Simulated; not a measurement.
# CuLi2Ru, PBE: a self-consistent calculation at fixed positions

Program: an electronic-structure code (development build), plane waves with its own PAW datasets. The cell is a known structure type with other elements put in, then strained and with its atoms displaced. It was generated, and needn't be a real material.

## Input

Lengths are in Å, energies in eV and positions fractional. Keys for the starting density, mixing and convergence are left out.

```yaml
crystal:
  lattice:
    - [-0.106575, 2.949803, 3.066989]
    - [2.869624, -0.059361, 3.019775]
    - [2.843602, 2.876567, -0.033339]
  atoms:
    - { symbol: Cu, position: [0.812971, 0.792905, 0.669599] }
    - { symbol: Li, position: [0.462458, 0.495767, 0.500349] }
    - { symbol: Ru, position: [0.986897, 0.048472, 0.019674] }
    - { symbol: Li, position: [0.270302, 0.235596, 0.184642] }
kpoints:
  mp_grid: { grid: [5, 5, 5], shift: [0.0, 0.0, 0.5] }
magnetization:
  spin_polarized: false
scf:
  occupations: { method: fermi_dirac }
  lower_state_search: "off"
hamiltonian:
  pseudopotentials: { kind: paw }
  xc: pbe
basis:
  ecutwfc: 420
```

## Result

- Free energy: -12911.2637 eV per cell, -3227.8159 eV per atom (its zero depends on the PAW datasets)
- Energy extrapolated to zero smearing: -12911.1880 eV per cell
- Valence electrons: 41
- k-points at the start of the run: 63
- Spin: not polarised

Electrons near each atom are the smooth valence density's integral over a sphere (radii in Å: Cu 1.40, Li 1.40, Ru 1.40). The spheres may overlap, only waves up to 11 Å⁻¹ are summed, and the values aren't ionic charges.

| Atom | Electrons |
|---|---|
| Cu 1 | 18.84 |
| Li 2 | 3.05 |
| Ru 3 | 15.15 |
| Li 4 | 3.36 |

Long-wave Fourier components of the smooth valence density, as its integral over the cell times exp(-iG·r), in electrons:

| h k l | d, Å | Re | Im |
|---|---|---|---|
| 1 0 0 | 3.517 | 14.7 | 12.7 |
| 0 1 0 | 3.445 | 12.6 | 9.48 |
| 0 0 1 | 3.399 | 2.02 | 10.2 |
| 1 1 1 | 3.349 | 4.83 | -17.3 |
| 1 1 0 | 3.059 | -1.99 | 7.46 |
| 1 0 1 | 2.941 | -4.81 | -2.08 |
| 0 1 1 | 2.907 | -5.16 | -8.13 |
| 1 0 -1 | 2.136 | 16.5 | -8.45 |
| 2 1 1 | 2.124 | 18.9 | -6.79 |
| 0 1 -1 | 2.116 | 17.7 | -9.86 |
| 1 -1 0 | 2.116 | 20.6 | 0.88 |
| 1 2 1 | 2.080 | 18.3 | -7.48 |
| 1 1 2 | 2.022 | 18.5 | 2.63 |
| 2 1 0 | 1.853 | -5.33 | -5.11 |

This state isn't known to be the ground state.
